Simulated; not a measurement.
# Sb2, a composed functional: a self-consistent calculation at fixed positions

Program: an electronic-structure code (development build), plane waves with its own PAW datasets. The cell is a known structure type with other elements put in, then strained and with its atoms displaced. It was generated, and needn't be a real material.

## Input

Lengths are in Å, energies in eV and positions fractional. Keys for the starting density, mixing and convergence are left out.

```yaml
crystal:
  lattice:
    - [7.025418, 0.020855, -0.031734]
    - [0.020855, 7.087347, 0.023893]
    - [-0.022991, 0.017311, 5.112125]
  atoms:
    - { symbol: Sb, position: [0.755891, 0.242833, 0.006528] }
    - { symbol: Sb, position: [0.257741, 0.761288, 0.004894] }
kpoints:
  mp_grid: { grid: [3, 3, 4], shift: [0.5, 0.5, 0.5] }
magnetization:
  spin_polarized: false
scf:
  occupations: { method: fermi_dirac, width: 0.0402 }
  lower_state_search: "off"
hamiltonian:
  pseudopotentials: { kind: paw }
  xc:
    exchange: { pbe: { weight: 1.0, kappa: 1.096, mu: 0.2455 } }
    correlation: pbe
basis:
  ecutwfc: 420
```

## Result

- Free energy: -13019.1755 eV per cell, -6509.5877 eV per atom (its zero depends on the PAW datasets)
- Energy extrapolated to zero smearing: -13019.1697 eV per cell
- Valence electrons: 30
- k-points at the start of the run: 18
- Spin: not polarised

Electrons near each atom are the smooth valence density's integral over a sphere (radii in Å: Sb 1.40). The spheres may overlap, only waves up to 11 Å⁻¹ are summed, and the values aren't ionic charges.

| Atom | Electrons |
|---|---|
| Sb 1 | 12.72 |
| Sb 2 | 12.72 |

Long-wave Fourier components of the smooth valence density, as its integral over the cell times exp(-iG·r), in electrons:

| h k l | d, Å | Re | Im |
|---|---|---|---|
| 0 1 0 | 7.087 | 1.57 | -0.02 |
| 1 0 0 | 7.025 | -0.16 | 0.01 |
| 0 0 1 | 5.112 | 24.0 | -0.86 |
| 1 1 0 | 5.004 | 23.7 | -1.32 |
| 1 -1 0 | 4.974 | -23.7 | 0.71 |
| 0 1 1 | 4.159 | 1.17 | -0.06 |
| 1 0 -1 | 4.151 | -0.24 | 0.00 |
| 0 1 -1 | 4.133 | 1.39 | 0.03 |
| 1 -1 -1 | 3.585 | -19.9 | -0.12 |
| 1 1 -1 | 3.579 | 19.9 | -0.40 |
| 1 1 1 | 3.573 | 19.8 | -1.82 |
| 1 -1 1 | 3.545 | -19.7 | 1.30 |
| 0 2 0 | 3.544 | -19.7 | 0.51 |
| 2 0 0 | 3.513 | -19.6 | 1.69 |

This state isn't known to be the ground state.
